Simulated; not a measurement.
# Ta4Te4S4Ga, a composed functional: a self-consistent calculation at fixed positions

Program: an electronic-structure code (development build), plane waves with its own PAW datasets. The cell is disordered. It was generated, and needn't be a real material.

## Input

Lengths are in Å, energies in eV and positions fractional. Keys for the starting density, mixing and convergence are left out.

```yaml
crystal:
  lattice:
    - [7.604322, 0.630439, -0.870503]
    - [-1.585487, 6.483788, 0.239013]
    - [-0.312927, 1.250453, 6.56957]
  atoms:
    - { symbol: Ta, position: [0.727591, 0.21587, 0.794514] }
    - { symbol: Ta, position: [0.605509, 0.875224, 0.485073] }
    - { symbol: Ta, position: [0.21389, 0.467376, 0.707551] }
    - { symbol: Ta, position: [0.51067, 0.70914, 0.02478] }
    - { symbol: Te, position: [0.842555, 0.564014, 0.417121] }
    - { symbol: Te, position: [0.973008, 0.173931, 0.446384] }
    - { symbol: Te, position: [0.204852, 0.907783, 0.352319] }
    - { symbol: Te, position: [0.921594, 0.839832, 0.031128] }
    - { symbol: S, position: [0.013047, 0.800848, 0.67893] }
    - { symbol: S, position: [0.28569, 0.03591, 0.850321] }
    - { symbol: S, position: [0.352425, 0.260838, 0.114127] }
    - { symbol: S, position: [0.678791, 0.277598, 0.198237] }
    - { symbol: Ga, position: [0.477532, 0.412271, 0.438615] }
kpoints:
  mp_grid: { grid: [3, 3, 3], shift: [0.5, 0.0, 0.0] }
magnetization:
  spin_polarized: false
scf:
  occupations: { method: fermi_dirac }
  lower_state_search: "off"
hamiltonian:
  pseudopotentials: { kind: paw }
  xc: { exchange: r2scan, correlation: pbe }
basis:
  ecutwfc: 500
```

## Result

- Free energy: -75144.0688 eV per cell, -5780.3130 eV per atom (its zero depends on the PAW datasets)
- Energy extrapolated to zero smearing: -75143.8682 eV per cell
- Valence electrons: 153
- k-points at the start of the run: 14
- Spin: not polarised

Electrons near each atom are the smooth valence density's integral over a sphere (radii in Å: Ta 1.40, Te 1.40, S 1.32, Ga 1.40). The spheres may overlap, only waves up to 11 Å⁻¹ are summed, and the values aren't ionic charges.

| Atom | Electrons |
|---|---|
| Ta 1 | 10.63 |
| Ta 2 | 10.63 |
| Ta 3 | 10.63 |
| Ta 4 | 10.60 |
| Te 5 | 14.14 |
| Te 6 | 14.09 |
| Te 7 | 14.10 |
| Te 8 | 14.07 |
| S 9 | 5.36 |
| S 10 | 5.16 |
| S 11 | 5.27 |
| S 12 | 5.30 |
| Ga 13 | 11.88 |

Long-wave Fourier components of the smooth valence density, as its integral over the cell times exp(-iG·r), in electrons:

| h k l | d, Å | Re | Im |
|---|---|---|---|
| 1 0 0 | 7.535 | 6.09 | 8.63 |
| 0 0 1 | 6.480 | -24.6 | -10.9 |
| 0 1 0 | 6.447 | 4.60 | 5.41 |
| 1 -1 0 | 5.253 | 12.4 | -7.57 |
| 1 0 -1 | 5.205 | -9.61 | -1.73 |
| 0 1 1 | 5.141 | 16.6 | 7.31 |
| 1 -1 -1 | 4.688 | 23.4 | 9.50 |
| 1 0 1 | 4.665 | -3.86 | 0.60 |
| 1 1 0 | 4.608 | 13.8 | -0.12 |
| 0 1 -1 | 4.155 | 1.72 | 14.8 |
| 1 1 1 | 3.911 | -16.4 | 9.47 |
| 2 0 0 | 3.768 | 4.62 | 6.91 |
| 1 -1 1 | 3.661 | -12.7 | -10.2 |
| 1 1 -1 | 3.617 | 15.6 | 17.5 |

This state isn't known to be the ground state.
